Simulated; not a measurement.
# B, revPBE0: a self-consistent calculation at fixed positions

Program: an electronic-structure code (development build), plane waves with its own PAW datasets. The system is an isolated atom, molecule or cluster in a periodic box.

## Input

Lengths are in Å, energies in eV and positions fractional. Keys for the starting density, mixing and convergence are left out.

```yaml
crystal:
  lattice:
    - [8.025009, 0.0, 0.0]
    - [0.0, 7.942966, 0.0]
    - [0.0, 0.0, 8.063037]
  atoms:
    - { symbol: B, position: [0.5, 0.5, 0.5], spin: 1.0 }
kpoints:
  mp_grid: { grid: [1, 1, 1], shift: [0, 0, 0] }
magnetization:
  spin_polarized: true
scf:
  occupations: { method: fermi_dirac }
hamiltonian:
  pseudopotentials: { kind: paw }
  xc: revpbe0
basis:
  ecutwfc: 420
```

## Result

- Free energy: -150.7374 eV per cell, -150.7374 eV per atom (its zero depends on the PAW datasets)
- Energy extrapolated to zero smearing: -150.7374 eV per cell
- Valence electrons: 3
- k-points at the start of the run: 1
- Spin: collinear
- Total spin moment of the cell: about 1.0 μB

Electrons near each atom are the smooth valence density's integral over a sphere (radii in Å: B 1.15). The spheres may overlap, only waves up to 11 Å⁻¹ are summed, and the values aren't ionic charges. The spin moments are the program's own, from other spheres that don't overlap.

| Atom | Electrons | Spin moment, μB |
|---|---|---|
| B 1 | 1.89 | 1.00 |

Long-wave Fourier components of the smooth valence density, as its integral over the cell times exp(-iG·r), in electrons:

| h k l | d, Å | Re | Im |
|---|---|---|---|
| 0 0 1 | 8.063 | -2.59 | 0.00 |
| 1 0 0 | 8.025 | -2.60 | 0.00 |
| 0 1 0 | 7.943 | -2.60 | 0.00 |
| 1 0 1 | 5.688 | 2.36 | 0.00 |
| 1 0 -1 | 5.688 | 2.14 | 0.00 |
| 0 1 1 | 5.659 | 2.36 | 0.00 |
| 0 1 -1 | 5.659 | 2.16 | 0.00 |
| 1 1 0 | 5.645 | 2.17 | 0.00 |
| 1 -1 0 | 5.645 | 2.36 | 0.00 |
| 1 1 1 | 4.625 | -2.07 | 0.00 |
| 1 1 -1 | 4.625 | -1.71 | 0.00 |
| 1 -1 1 | 4.625 | -2.06 | 0.00 |
| 1 -1 -1 | 4.625 | -2.04 | 0.00 |
| 0 0 2 | 4.032 | 1.71 | 0.00 |

This state isn't known to be the ground state.
